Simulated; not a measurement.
# MgCl2O2H4, r2SCAN: a self-consistent calculation at fixed positions

Program: an electronic-structure code (development build), plane waves with its own PAW datasets. The cell is strained, with displaced atoms. It was generated, and needn't be a real material.

## Input

Lengths are in Å, energies in eV and positions fractional. Keys for the starting density, mixing and convergence are left out.

```yaml
crystal:
  lattice:
    - [3.825828, 4.275297, 0.065262]
    - [3.764627, -4.222274, -0.17689]
    - [0.610808, -0.098067, -3.5811]
  atoms:
    - { symbol: Mg, position: [0.003562, 0.996709, 0.001248] }
    - { symbol: Cl, position: [0.236296, 0.233461, 0.441981] }
    - { symbol: Cl, position: [0.759634, 0.76844, 0.553206] }
    - { symbol: O, position: [0.230629, 0.768329, 0.002733] }
    - { symbol: O, position: [0.76672, 0.228652, 0.997846] }
    - { symbol: H, position: [0.415478, 0.802094, 0.972788] }
    - { symbol: H, position: [0.200179, 0.590462, 0.026196] }
    - { symbol: H, position: [0.586713, 0.209769, 0.037189] }
    - { symbol: H, position: [0.815806, 0.406029, 0.979727] }
kpoints:
  mp_grid: { grid: [3, 3, 5], shift: [0.5, 0.5, 0.0] }
magnetization:
  spin_polarized: false
scf:
  occupations: { method: fermi_dirac }
  lower_state_search: "off"
hamiltonian:
  pseudopotentials: { kind: paw }
  xc: r2scan
basis:
  ecutwfc: 500
```

## Result

- Free energy: -5301.6894 eV per cell, -589.0766 eV per atom (its zero depends on the PAW datasets)
- Energy extrapolated to zero smearing: -5301.6894 eV per cell
- Valence electrons: 40
- k-points at the start of the run: 23
- Spin: not polarised

Electrons near each atom are the smooth valence density's integral over a sphere (radii in Å: Mg 1.40, Cl 1.28, O 0.95, H 0.66). The spheres may overlap, only waves up to 11 Å⁻¹ are summed, and the values aren't ionic charges.

| Atom | Electrons |
|---|---|
| Mg 1 | 9.41 |
| Cl 2 | 6.28 |
| Cl 3 | 6.28 |
| O 4 | 5.98 |
| O 5 | 5.98 |
| H 6 | 0.84 |
| H 7 | 0.98 |
| H 8 | 0.90 |
| H 9 | 0.95 |

Long-wave Fourier components of the smooth valence density, as its integral over the cell times exp(-iG·r), in electrons:

| h k l | d, Å | Re | Im |
|---|---|---|---|
| 1 0 0 | 5.672 | 10.0 | -0.17 |
| 0 1 0 | 5.538 | 10.5 | 0.16 |
| 1 -1 0 | 4.243 | 5.79 | -0.11 |
| 1 1 0 | 3.731 | 9.53 | 0.09 |
| 0 0 1 | 3.567 | 11.2 | -0.26 |
| 0 1 1 | 3.268 | 4.41 | 0.06 |
| 1 0 1 | 3.167 | 4.46 | -0.29 |
| 1 0 -1 | 2.891 | 9.50 | -0.12 |
| 1 1 1 | 2.853 | 22.1 | 0.15 |
| 2 0 0 | 2.836 | -8.47 | -0.56 |
| 1 -1 -1 | 2.811 | -8.73 | -0.26 |
| 0 1 -1 | 2.787 | 8.88 | 0.15 |
| 0 2 0 | 2.769 | -8.10 | 0.26 |
| 2 -1 0 | 2.666 | 5.12 | -0.46 |

This state isn't known to be the ground state.
